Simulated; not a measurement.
# RbZn4As3, r2SCAN: a self-consistent calculation at fixed positions

Program: an electronic-structure code (development build), plane waves with its own PAW datasets. The cell matches entry 4326074 of the Crystallography Open Database, at 0.992 times its volume per atom.

## Input

Lengths are in Å, energies in eV and positions fractional. Keys for the starting density, mixing and convergence are left out.

```yaml
crystal:
  lattice:
    - [4.159694, 0.0, 0.0]
    - [0.0, 4.159694, 0.0]
    - [0.0, 0.0, 10.325942]
  atoms:
    - { symbol: Rb, position: [0.0, 0.0, 0.5] }
    - { symbol: Zn, position: [0.0, 0.5, 0.15912] }
    - { symbol: Zn, position: [0.5, 0.0, 0.15912] }
    - { symbol: Zn, position: [0.0, 0.5, 0.84088] }
    - { symbol: Zn, position: [0.5, 0.0, 0.84088] }
    - { symbol: As, position: [0.5, 0.5, 0.29233] }
    - { symbol: As, position: [0.5, 0.5, 0.70767] }
    - { symbol: As, position: [0.0, 0.0, 0.0] }
kpoints:
  mp_grid: { grid: [4, 4, 2], shift: [0.5, 0.5, 0.5] }
magnetization:
  spin_polarized: false
scf:
  occupations: { method: fermi_dirac }
  lower_state_search: "off"
hamiltonian:
  pseudopotentials: { kind: paw }
  xc: r2scan
basis:
  ecutwfc: 500
```

## Result

- Free energy: -31177.7608 eV per cell, -3897.2201 eV per atom (its zero depends on the PAW datasets)
- Energy extrapolated to zero smearing: -31177.7608 eV per cell
- Valence electrons: 102
- k-points at the start of the run: 3
- Spin: not polarised

Electrons near each atom are the smooth valence density's integral over a sphere (radii in Å: Rb 1.40, Zn 1.40, As 1.40). The spheres may overlap, only waves up to 11 Å⁻¹ are summed, and the values aren't ionic charges.

| Atom | Electrons |
|---|---|
| Rb 1 | 7.45 |
| Zn 2 | 11.28 |
| Zn 3 | 11.28 |
| Zn 4 | 11.28 |
| Zn 5 | 11.28 |
| As 6 | 14.24 |
| As 7 | 14.24 |
| As 8 | 14.35 |

Long-wave Fourier components of the smooth valence density, as its integral over the cell times exp(-iG·r), in electrons:

| h k l | d, Å | Re | Im |
|---|---|---|---|
| 0 0 1 | 10.326 | 23.5 | 0.00 |
| 0 0 2 | 5.163 | -20.2 | 0.00 |
| 0 1 0 | 4.160 | -6.45 | 0.00 |
| 1 0 0 | 4.160 | -6.45 | 0.00 |
| 0 1 1 | 3.858 | 12.4 | 0.00 |
| 0 1 -1 | 3.858 | 12.4 | 0.00 |
| 1 0 1 | 3.858 | 12.4 | 0.00 |
| 1 0 -1 | 3.858 | 12.4 | 0.00 |
| 0 0 3 | 3.442 | -13.8 | 0.00 |
| 0 1 2 | 3.239 | 33.4 | 0.00 |
| 0 1 -2 | 3.239 | 33.4 | 0.00 |
| 1 0 2 | 3.239 | 33.4 | 0.00 |
| 1 0 -2 | 3.239 | 33.4 | 0.00 |
| 1 1 0 | 2.941 | 0.66 | 0.00 |

This state isn't known to be the ground state.
